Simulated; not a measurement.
# Re2, a composed functional: a self-consistent calculation at fixed positions

Program: an electronic-structure code (development build), plane waves with its own PAW datasets. The cell is a known structure type with other elements put in, at an estimated volume. It was generated, and needn't be a real material.

## Input

Lengths are in Å, energies in eV and positions fractional. Keys for the starting density, mixing and convergence are left out.

```yaml
crystal:
  lattice:
    - [1.72057507, 2.98012248, 0.0]
    - [-1.72057507, 2.98012248, 0.0]
    - [-1.72057507, 0.99337186, 2.99061389]
  atoms:
    - { symbol: Re, position: [0.23401, 0.53198, 0.70203] }
    - { symbol: Re, position: [0.76599, 0.46802, 0.29797] }
kpoints:
  mp_grid: { grid: [6, 7, 6], shift: [0.0, 0.5, 0.5] }
magnetization:
  spin_polarized: false
scf:
  occupations: { method: fermi_dirac }
  lower_state_search: "off"
hamiltonian:
  pseudopotentials: { kind: paw }
  xc: { exchange: { rpw86: 0.13, rpbe: 0.87 }, correlation: lyp }
basis:
  ecutwfc: 420
```

## Result

- Free energy: -21747.9477 eV per cell, -10873.9738 eV per atom (its zero depends on the PAW datasets)
- Energy extrapolated to zero smearing: -21747.9236 eV per cell
- Valence electrons: 30
- k-points at the start of the run: 126
- Spin: not polarised

Electrons near each atom are the smooth valence density's integral over a sphere (radii in Å: Re 1.40). The spheres may overlap, only waves up to 11 Å⁻¹ are summed, and the values aren't ionic charges.

| Atom | Electrons |
|---|---|
| Re 1 | 14.47 |
| Re 2 | 14.47 |

Long-wave Fourier components of the smooth valence density, as its integral over the cell times exp(-iG·r), in electrons:

| h k l | d, Å | Re | Im |
|---|---|---|---|
| 0 0 1 | 2.991 | -5.05 | 0.00 |
| 0 1 1 | 2.828 | 1.61 | 0.00 |
| 1 1 0 | 2.828 | 1.61 | 0.00 |
| 1 0 0 | 2.828 | 1.61 | 0.00 |
| 0 1 0 | 2.482 | -12.8 | 0.00 |
| 1 0 -1 | 2.482 | -12.8 | 0.00 |
| 1 1 1 | 2.482 | -12.8 | 0.00 |
| 0 1 2 | 1.792 | 6.65 | 0.00 |
| 1 0 1 | 1.792 | 6.65 | 0.00 |
| 1 1 -1 | 1.792 | 6.65 | 0.00 |
| 1 2 1 | 1.721 | 6.59 | 0.00 |
| 1 -1 -1 | 1.721 | 6.59 | 0.00 |
| 2 1 0 | 1.721 | 6.59 | 0.00 |
| 0 1 -1 | 1.537 | 2.34 | 0.00 |

This state isn't known to be the ground state.
